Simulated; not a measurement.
# ScBi, r2SCAN: a self-consistent calculation at fixed positions

Program: an electronic-structure code (development build), plane waves with its own PAW datasets. The cell is a known structure type with other elements put in, at an estimated volume. It was generated, and needn't be a real material.

## Input

Lengths are in Å, energies in eV and positions fractional. Keys for the starting density, mixing and convergence are left out.

```yaml
crystal:
  lattice:
    - [3.596916, 0.0, 0.0]
    - [0.0, 3.596916, 0.0]
    - [0.0, 0.0, 3.596916]
  atoms:
    - { symbol: Sc, position: [0.5, 0.5, 0.5] }
    - { symbol: Bi, position: [0.0, 0.0, 0.0] }
kpoints:
  mp_grid: { grid: [5, 5, 5], shift: [0.0, 0.0, 0.0] }
magnetization:
  spin_polarized: false
scf:
  occupations: { method: fermi_dirac }
  lower_state_search: "off"
hamiltonian:
  pseudopotentials: { kind: paw }
  xc: r2scan
basis:
  ecutwfc: 500
```

## Result

- Free energy: -14552.5213 eV per cell, -7276.2607 eV per atom (its zero depends on the PAW datasets)
- Energy extrapolated to zero smearing: -14552.4716 eV per cell
- Valence electrons: 26
- k-points at the start of the run: 10
- Spin: not polarised

Electrons near each atom are the smooth valence density's integral over a sphere (radii in Å: Sc 1.40, Bi 1.40). The spheres may overlap, only waves up to 11 Å⁻¹ are summed, and the values aren't ionic charges.

| Atom | Electrons |
|---|---|
| Sc 1 | 9.51 |
| Bi 2 | 13.08 |

Long-wave Fourier components of the smooth valence density, as the integral over the cell of the density times exp(-iG·r), in electrons:

| h k l | d, Å | Re | Im |
|---|---|---|---|
| 0 0 1 | 3.597 | 2.24 | 0.00 |
| 0 1 0 | 3.597 | 2.24 | 0.00 |
| 1 0 0 | 3.597 | 2.24 | 0.00 |
| 0 1 1 | 2.543 | 11.9 | 0.00 |
| 0 1 -1 | 2.543 | 11.9 | 0.00 |
| 1 0 1 | 2.543 | 11.9 | 0.00 |
| 1 0 -1 | 2.543 | 11.9 | 0.00 |
| 1 1 0 | 2.543 | 11.9 | 0.00 |
| 1 -1 0 | 2.543 | 11.9 | 0.00 |
| 1 1 1 | 2.077 | 0.29 | 0.00 |
| 1 1 -1 | 2.077 | 0.29 | 0.00 |
| 1 -1 1 | 2.077 | 0.29 | 0.00 |
| 1 -1 -1 | 2.077 | 0.29 | 0.00 |
| 0 0 2 | 1.798 | 6.92 | 0.00 |

This state isn't known to be the ground state.
